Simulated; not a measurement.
# Lu2N6C3, a composed functional: a self-consistent calculation at fixed positions

Program: an electronic-structure code (development build), plane waves with its own PAW datasets. The cell is disordered. It was generated, and needn't be a real material.

## Input

Lengths are in Å, energies in eV and positions fractional. Keys for the starting density, mixing and convergence are left out.

```yaml
crystal:
  lattice:
    - [5.338896, -0.358387, 0.459006]
    - [-0.075699, 5.52091, 0.36409]
    - [0.412101, -0.967822, 6.457706]
  atoms:
    - { symbol: Lu, position: [0.074709, 0.915557, 0.140508] }
    - { symbol: Lu, position: [0.509025, 0.071731, 0.548483] }
    - { symbol: "N", position: [0.871728, 0.410402, 0.21168] }
    - { symbol: "N", position: [0.61489, 0.025306, 0.975034] }
    - { symbol: "N", position: [0.28007, 0.631561, 0.753562] }
    - { symbol: "N", position: [0.666047, 0.591251, 0.634236] }
    - { symbol: "N", position: [0.379313, 0.518074, 0.373526] }
    - { symbol: "N", position: [0.034923, 0.756979, 0.567035] }
    - { symbol: C, position: [0.256618, 0.416274, 0.01659] }
    - { symbol: C, position: [0.012561, 0.358078, 0.495329] }
    - { symbol: C, position: [0.959795, 0.193466, 0.794259] }
kpoints:
  mp_grid: { grid: [4, 3, 3], shift: [0.0, 0.5, 0.5] }
magnetization:
  spin_polarized: false
scf:
  occupations: { method: fermi_dirac, width: 0.1366 }
  lower_state_search: "off"
hamiltonian:
  pseudopotentials: { kind: paw }
  xc:
    exchange: { pbe: { weight: 1.0, kappa: 1.187, mu: 0.1408 } }
    correlation: pbesol
total_charge: 1
basis:
  ecutwfc: 420
```

## Result

- Free energy: -32277.3605 eV per cell, -2934.3055 eV per atom (its zero depends on the PAW datasets)
- Energy extrapolated to zero smearing: -32277.1238 eV per cell
- Valence electrons: 91
- k-points at the start of the run: 19
- Spin: not polarised

Electrons near each atom are the smooth valence density's integral over a sphere (radii in Å: Lu 1.40, N 1.02, C 1.06). The spheres may overlap, only waves up to 11 Å⁻¹ are summed, and the values aren't ionic charges.

| Atom | Electrons |
|---|---|
| Lu 1 | 22.37 |
| Lu 2 | 22.34 |
| N 3 | 4.17 |
| N 4 | 4.18 |
| N 5 | 4.18 |
| N 6 | 4.13 |
| N 7 | 4.12 |
| N 8 | 4.18 |
| C 9 | 2.91 |
| C 10 | 2.99 |
| C 11 | 2.93 |

Long-wave Fourier components of the smooth valence density, as its integral over the cell times exp(-iG·r), in electrons:

| h k l | d, Å | Re | Im |
|---|---|---|---|
| 0 0 1 | 6.445 | -10.7 | -4.78 |
| 0 1 0 | 5.503 | 23.9 | 1.64 |
| 1 0 0 | 5.294 | 1.71 | -9.45 |
| 1 0 1 | 4.434 | 19.5 | -24.7 |
| 0 1 -1 | 4.344 | -3.42 | 13.1 |
| 0 1 1 | 4.042 | 6.10 | 3.30 |
| 1 -1 0 | 3.940 | -11.3 | -14.8 |
| 1 0 -1 | 3.817 | 30.3 | 12.9 |
| 1 1 0 | 3.701 | 4.80 | 11.8 |
| 1 -1 1 | 3.639 | 6.87 | -9.65 |
| 1 1 1 | 3.292 | 19.5 | -20.2 |
| 0 0 2 | 3.222 | 12.4 | -29.5 |
| 1 -1 -1 | 3.139 | 27.9 | 12.4 |
| 1 1 -1 | 3.134 | 24.1 | 10.7 |

This state isn't known to be the ground state.
